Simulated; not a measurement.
# Ni2LiSn, PBEsol: a self-consistent calculation at fixed positions

Program: an electronic-structure code (development build), plane waves with its own PAW datasets. The cell matches entry 7222889 of the Crystallography Open Database, at 0.998 times its volume per atom.

## Input

Lengths are in Å, energies in eV and positions fractional. Keys for the starting density, mixing and convergence are left out.

```yaml
crystal:
  lattice:
    - [0.0, 2.979152, 2.979152]
    - [2.979152, 0.0, 2.979152]
    - [2.979152, 2.979152, 0.0]
  atoms:
    - { symbol: Ni, position: [0.25, 0.25, 0.25] }
    - { symbol: Ni, position: [0.75, 0.75, 0.75] }
    - { symbol: Li, position: [0.5, 0.5, 0.5] }
    - { symbol: Sn, position: [0.0, 0.0, 0.0] }
kpoints:
  mp_grid: { grid: [5, 5, 5], shift: [0.0, 0.0, 0.0] }
magnetization:
  spin_polarized: false
scf:
  occupations: { method: fermi_dirac, width: 0.0108 }
  lower_state_search: "off"
hamiltonian:
  pseudopotentials: { kind: paw }
  xc: pbesol
basis:
  ecutwfc: 420
```

## Result

- Free energy: -17763.8272 eV per cell, -4440.9568 eV per atom (its zero depends on the PAW datasets)
- Energy extrapolated to zero smearing: -17763.8259 eV per cell
- Valence electrons: 53
- k-points at the start of the run: 10
- Spin: not polarised

Electrons near each atom are the smooth valence density's integral over a sphere (radii in Å: Ni 1.38, Li 1.40, Sn 1.40). The spheres may overlap, only waves up to 11 Å⁻¹ are summed, and the values aren't ionic charges.

| Atom | Electrons |
|---|---|
| Ni 1 | 17.75 |
| Ni 2 | 17.75 |
| Li 3 | 3.27 |
| Sn 4 | 12.67 |

Long-wave Fourier components of the smooth valence density, as its integral over the cell times exp(-iG·r), in electrons:

| h k l | d, Å | Re | Im |
|---|---|---|---|
| 1 1 1 | 3.440 | 7.03 | 0.00 |
| 0 0 1 | 3.440 | 7.03 | 0.00 |
| 0 1 0 | 3.440 | 7.03 | 0.00 |
| 1 0 0 | 3.440 | 7.03 | 0.00 |
| 0 1 1 | 2.979 | -17.2 | 0.00 |
| 1 0 1 | 2.979 | -17.2 | 0.00 |
| 1 1 0 | 2.979 | -17.2 | 0.00 |
| 0 1 -1 | 2.107 | 28.9 | 0.00 |
| 1 0 -1 | 2.107 | 28.9 | 0.00 |
| 1 1 2 | 2.107 | 28.9 | 0.00 |
| 1 2 1 | 2.107 | 28.9 | 0.00 |
| 1 -1 0 | 2.107 | 28.9 | 0.00 |
| 2 1 1 | 2.107 | 28.9 | 0.00 |
| 0 1 2 | 1.796 | 3.05 | 0.00 |

This state isn't known to be the ground state.
